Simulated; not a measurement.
# Ba3O8P2, r2SCAN: a self-consistent calculation at fixed positions

Program: an electronic-structure code (development build), plane waves with its own PAW datasets. The cell is strained, with displaced atoms. It was generated, and needn't be a real material.

## Input

Lengths are in Å, energies in eV and positions fractional. Keys for the starting density, mixing and convergence are left out.

```yaml
crystal:
  lattice:
    - [2.00526, -5.208311, 0.011712]
    - [1.987269, -2.20511, -4.674211]
    - [5.613738, 5.213656, 0.021048]
  atoms:
    - { symbol: Ba, position: [0.441154, 0.776744, 0.618065] }
    - { symbol: Ba, position: [0.571792, 0.226288, 0.365451] }
    - { symbol: O, position: [0.707366, 0.616151, 0.026655] }
    - { symbol: O, position: [0.313195, 0.312041, 0.981523] }
    - { symbol: Ba, position: [0.000843, 0.020999, 0.02234] }
    - { symbol: O, position: [0.997418, 0.312324, 0.290408] }
    - { symbol: O, position: [0.014302, 0.711618, 0.316705] }
    - { symbol: O, position: [0.539924, 0.701338, 0.294752] }
    - { symbol: O, position: [0.008603, 0.728288, 0.700419] }
    - { symbol: O, position: [0.424565, 0.281786, 0.673267] }
    - { symbol: O, position: [0.979791, 0.308048, 0.699733] }
    - { symbol: P, position: [0.800561, 0.612901, 0.216837] }
    - { symbol: P, position: [0.166792, 0.40392, 0.746542] }
kpoints:
  mp_grid: { grid: [4, 4, 3], shift: [0.5, 0.0, 0.0] }
magnetization:
  spin_polarized: false
scf:
  occupations: { method: fermi_dirac, width: 0.0186 }
  lower_state_search: "off"
hamiltonian:
  pseudopotentials: { kind: paw }
  xc: r2scan
basis:
  ecutwfc: 500
```

## Result

- Free energy: -23975.5705 eV per cell, -1844.2747 eV per atom (its zero depends on the PAW datasets)
- Energy extrapolated to zero smearing: -23975.5705 eV per cell
- Valence electrons: 88
- k-points at the start of the run: 24
- Spin: not polarised

Electrons near each atom are the smooth valence density's integral over a sphere (radii in Å: Ba 1.40, O 0.95, P 1.39). The spheres may overlap, only waves up to 11 Å⁻¹ are summed, and the values aren't ionic charges.

| Atom | Electrons |
|---|---|
| Ba 1 | 7.38 |
| Ba 2 | 7.39 |
| O 3 | 6.15 |
| O 4 | 5.82 |
| Ba 5 | 7.37 |
| O 6 | 6.12 |
| O 7 | 5.98 |
| O 8 | 5.89 |
| O 9 | 5.94 |
| O 10 | 5.90 |
| O 11 | 6.20 |
| P 12 | 11.47 |
| P 13 | 10.60 |

Long-wave Fourier components of the smooth valence density, as the integral over the cell of the density times exp(-iG·r), in electrons:

| h k l | d, Å | Re | Im |
|---|---|---|---|
| 0 0 1 | 6.942 | -2.65 | -2.22 |
| 1 0 -1 | 4.714 | -5.78 | 0.64 |
| 0 1 0 | 4.684 | -11.7 | -1.65 |
| 1 1 0 | 4.678 | -8.21 | -1.94 |
| 1 1 -1 | 4.385 | 5.04 | -1.31 |
| 1 0 0 | 4.383 | 5.47 | -0.30 |
| 0 1 1 | 4.346 | 6.28 | -1.39 |
| 1 0 -2 | 3.548 | -7.34 | -0.14 |
| 0 1 -1 | 3.542 | -5.59 | -2.66 |
| 1 1 1 | 3.517 | -7.64 | -4.72 |
| 0 0 2 | 3.471 | -12.9 | -3.75 |
| 1 1 -2 | 3.165 | 9.72 | -0.46 |
| 1 0 1 | 3.153 | 11.5 | 1.79 |
| 0 1 2 | 3.134 | 9.17 | -1.73 |

This state isn't known to be the ground state.
